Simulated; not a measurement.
# Ti4Cd4, a composed functional: a self-consistent calculation at fixed positions

Program: an electronic-structure code (development build), plane waves with its own PAW datasets. The cell is a known structure type with other elements put in, at an estimated volume. It was generated, and needn't be a real material.

## Input

Lengths are in Å, energies in eV and positions fractional. Keys for the starting density, mixing and convergence are left out.

```yaml
crystal:
  lattice:
    - [3.705377, 0.0, 0.0]
    - [-1.852689, 3.208954, 0.0]
    - [0.0, 0.0, 12.393449]
  atoms:
    - { symbol: Ti, position: [0.33333, 0.66667, 0.125] }
    - { symbol: Ti, position: [0.66666, 0.33333, 0.625] }
    - { symbol: Ti, position: [0.33333, 0.66667, 0.375] }
    - { symbol: Ti, position: [0.66667, 0.33334, 0.875] }
    - { symbol: Cd, position: [0.0, 0.0, 0.0] }
    - { symbol: Cd, position: [0.0, 0.0, 0.5] }
    - { symbol: Cd, position: [0.66667, 0.33333, 0.25] }
    - { symbol: Cd, position: [0.33334, 0.66667, 0.75] }
kpoints:
  mp_grid: { grid: [4, 4, 1], shift: [0, 0, 0] }
magnetization:
  spin_polarized: false
scf:
  occupations: { method: gaussian, width: 0.0462 }
hamiltonian:
  pseudopotentials: { kind: paw }
  xc:
    exchange: pbe
    correlation: pbe
    exx: { coeff: 0.322, omega: 0.206 }
basis:
  ecutwfc: 420
```

## Result

The hybrid ran on the mesh above. Its free energy and density were then corrected to a 6×6×2 mesh, by adding the change that a PBE run showed between the two meshes.

- Free energy: -43024.0233 eV per cell, -5378.0029 eV per atom (its zero depends on the PAW datasets)
- Valence electrons: 128
- k-points at the start of the run: 4
- Spin: not polarised

Electrons near each atom are the smooth valence density's integral over a sphere (radii in Å: Ti 1.40, Cd 1.40). The spheres may overlap, only waves up to 11 Å⁻¹ are summed, and the values aren't ionic charges.

| Atom | Electrons |
|---|---|
| Ti 1 | 10.83 |
| Ti 2 | 10.83 |
| Ti 3 | 10.83 |
| Ti 4 | 10.83 |
| Cd 5 | 19.23 |
| Cd 6 | 19.23 |
| Cd 7 | 19.19 |
| Cd 8 | 19.19 |

Long-wave Fourier components of the smooth valence density, as its integral over the cell times exp(-iG·r), in electrons:

| h k l | d, Å | Re | Im |
|---|---|---|---|
| 0 0 2 | 6.197 | -0.04 | 0.00 |
| 1 0 0 | 3.209 | -1.07 | 0.00 |
| 1 -1 0 | 3.209 | -1.07 | 0.00 |
| 0 1 0 | 3.209 | -1.07 | 0.00 |
| 1 0 1 | 3.107 | 5.71 | 0.00 |
| 1 0 -1 | 3.107 | -5.71 | 0.00 |
| 1 -1 1 | 3.107 | -5.71 | 0.00 |
| 1 -1 -1 | 3.107 | 5.71 | 0.00 |
| 0 1 1 | 3.107 | -5.71 | 0.00 |
| 0 1 -1 | 3.107 | 5.71 | 0.00 |
| 0 0 4 | 3.098 | 25.7 | 0.00 |
| 0 1 2 | 2.849 | 38.9 | 0.00 |
| 0 1 -2 | 2.849 | 38.9 | 0.00 |
| 1 0 2 | 2.849 | 38.9 | 0.00 |

This state isn't known to be the ground state.
